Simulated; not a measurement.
# GdPd2Al3, PBE +U: a self-consistent calculation at fixed positions

Program: an electronic-structure code (development build), plane waves with its own PAW datasets. The cell is strained, with displaced atoms. It was generated, and needn't be a real material.

## Input

Lengths are in Å, energies in eV and positions fractional. Keys for the starting density, mixing and convergence are left out.

```yaml
crystal:
  lattice:
    - [5.467511, -0.036101, 0.019838]
    - [-2.76502, 4.760839, 0.052666]
    - [0.01543, 0.056207, 4.31196]
  atoms:
    - { symbol: Gd, position: [0.009038, 0.015027, 0.98926], spin: 7, spin_axis: [1.0, 0.0, 0.0] }
    - { symbol: Pd, position: [0.320949, 0.666612, 0.011257], spin: 1, spin_axis: [-0.5, 0.86602, 0.0] }
    - { symbol: Pd, position: [0.679211, 0.3369, 0.007516], spin: 1, spin_axis: [-0.49999, -0.86603, 0.0] }
    - { symbol: Al, position: [0.525698, 0.023017, 0.480935] }
    - { symbol: Al, position: [0.487031, 0.492444, 0.474702] }
    - { symbol: Al, position: [0.012288, 0.524475, 0.516938] }
kpoints:
  mp_grid: { grid: [4, 4, 4], shift: [0.5, 0.5, 0.5] }
magnetization:
  noncollinear: true
  spin_orbit: false
scf:
  occupations: { method: fermi_dirac }
hamiltonian:
  pseudopotentials: { kind: paw }
  xc: pbe
  hubbard:
    projectors: all-electron-ortho-atomic
    sites:
      - { species: Gd, l: f, u_eff: 7.12 }
      - { species: Pd, l: d, u_eff: 2.33 }
basis:
  ecutwfc: 420
```

## Result

- Free energy: -24893.7715 eV per cell, -4148.9619 eV per atom (its zero depends on the PAW datasets)
- Energy extrapolated to zero smearing: -24893.7336 eV per cell
- Valence electrons: 63
- k-points at the start of the run: 64
- Spin: spinor wavefunctions
- Total spin moment of the cell: about (7.2, 0.0, 0.0) μB

Electrons near each atom are the smooth valence density's integral over a sphere (radii in Å: Gd 1.40, Pd 1.40, Al 1.40). The spheres may overlap, only waves up to 11 Å⁻¹ are summed, and the values aren't ionic charges. The spin moments are the program's own, under a smooth weight round each atom that overlaps its neighbours', so an atom can show some of a neighbour's spin and they needn't add up to the total.

| Atom | Electrons | Spin moment (x, y, z), μB |
|---|---|---|
| Gd 1 | 15.57 | 6.78, 0.00, 0.00 |
| Pd 2 | 17.45 | -0.01, 0.00, 0.00 |
| Pd 3 | 17.47 | -0.01, 0.00, 0.00 |
| Al 4 | 2.20 | -0.01, 0.00, 0.00 |
| Al 5 | 2.17 | -0.01, 0.00, 0.00 |
| Al 6 | 2.24 | -0.01, 0.00, 0.00 |

Eigenvalues of the Hubbard occupation matrices (spin and orbital together):

- Gd 1 4f: 0.00 0.00 0.00 0.00 0.00 0.00 0.00 1.00 1.00 1.00 1.00 1.00 1.00 1.00
- Pd 2 4d: 0.93 0.93 0.93 0.93 0.94 0.95 0.95 0.95 0.95 0.96
- Pd 3 4d: 0.93 0.93 0.93 0.93 0.94 0.94 0.95 0.95 0.95 0.96

Long-wave Fourier components of the smooth valence density, as its integral over the cell times exp(-iG·r), in electrons:

| h k l | d, Å | Re | Im |
|---|---|---|---|
| 1 -1 0 | 4.764 | -4.41 | 0.31 |
| 0 1 0 | 4.741 | -3.04 | -1.22 |
| 1 0 0 | 4.709 | -0.60 | -0.79 |
| 0 0 1 | 4.311 | 38.1 | -1.07 |
| 0 1 1 | 3.232 | -0.72 | 0.57 |
| 1 0 1 | 3.211 | 0.71 | 1.03 |
| 1 -1 -1 | 3.207 | -2.36 | -1.19 |
| 1 -1 1 | 3.186 | -1.94 | 1.73 |
| 1 0 -1 | 3.149 | 1.05 | -2.19 |
| 0 1 -1 | 3.149 | -1.38 | -2.28 |
| 1 -2 0 | 2.752 | 30.7 | 1.72 |
| 2 -1 0 | 2.733 | 30.4 | -0.04 |
| 1 1 0 | 2.721 | 30.4 | -1.45 |
| 2 -2 0 | 2.382 | 1.19 | 0.47 |

This state isn't known to be the ground state.
